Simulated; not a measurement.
# TiNaS2, r2SCAN +U: a self-consistent calculation at fixed positions

Program: an electronic-structure code (development build), plane waves with its own PAW datasets. The cell is strained, with displaced atoms. It was generated, and needn't be a real material.

## Input

Lengths are in Å, energies in eV and positions fractional. Keys for the starting density, mixing and convergence are left out.

```yaml
crystal:
  lattice:
    - [1.668723, 3.014266, 0.004449]
    - [-1.739385, 3.055062, 0.010016]
    - [-1.726838, 1.048464, 6.925245]
  atoms:
    - { symbol: Ti, position: [0.021237, 0.963385, 0.001326], spin: 1.0 }
    - { symbol: Na, position: [0.499588, 0.017962, 0.485092] }
    - { symbol: S, position: [0.279656, 0.444512, 0.836208] }
    - { symbol: S, position: [0.747081, 0.515707, 0.192801] }
kpoints:
  mp_grid: { grid: [6, 6, 3], shift: [0.0, 0.0, 0.0] }
magnetization:
  spin_polarized: true
scf:
  occupations: { method: fermi_dirac, width: 0.0471 }
hamiltonian:
  pseudopotentials: { kind: paw }
  xc: r2scan
  hubbard:
    projectors: all-electron-ortho-atomic
    sites: [{ species: Ti, l: d, u_eff: 6.39 }]
basis:
  ecutwfc: 500
```

## Result

- Free energy: -5805.5237 eV per cell, -1451.3809 eV per atom (its zero depends on the PAW datasets)
- Energy extrapolated to zero smearing: -5805.5237 eV per cell
- Valence electrons: 33
- k-points at the start of the run: 56
- Spin: collinear
- Total spin moment of the cell: about 1.0 μB

Electrons near each atom are the smooth valence density's integral over a sphere (radii in Å: Ti 1.40, Na 1.40, S 1.32). The spheres may overlap, only waves up to 11 Å⁻¹ are summed, and the values aren't ionic charges. The spin moments are the program's own, from other spheres that don't overlap.

| Atom | Electrons | Spin moment, μB |
|---|---|---|
| Ti 1 | 11.35 | 0.79 |
| Na 2 | 8.25 | 0.00 |
| S 3 | 5.75 | -0.02 |
| S 4 | 5.66 | -0.02 |

Eigenvalues of the Hubbard occupation matrices (spin up; spin down):

- Ti 1 3d: 0.08 0.09 0.27 0.36 0.98; 0.05 0.07 0.08 0.25 0.28

Long-wave Fourier components of the smooth valence density, as the integral over the cell of the density times exp(-iG·r), in electrons:

| h k l | d, Å | Re | Im |
|---|---|---|---|
| 0 0 1 | 6.920 | 6.95 | -1.30 |
| 0 0 2 | 3.460 | 10.6 | 1.96 |
| 1 1 0 | 3.000 | -0.04 | 1.42 |
| 0 1 1 | 2.973 | -0.80 | 1.68 |
| 1 1 1 | 2.916 | 8.72 | 0.79 |
| 1 0 0 | 2.912 | -0.12 | -0.92 |
| 0 1 0 | 2.879 | 8.43 | 0.25 |
| 1 0 -1 | 2.830 | 8.69 | -1.51 |
| 1 1 -1 | 2.614 | 16.0 | -0.12 |
| 0 1 2 | 2.604 | 15.8 | 1.64 |
| 1 0 1 | 2.559 | 15.7 | -0.88 |
| 1 1 2 | 2.455 | -2.46 | 0.38 |
| 0 1 -1 | 2.427 | -2.18 | 2.22 |
| 1 0 -2 | 2.401 | -2.42 | 0.17 |

This state isn't known to be the ground state.
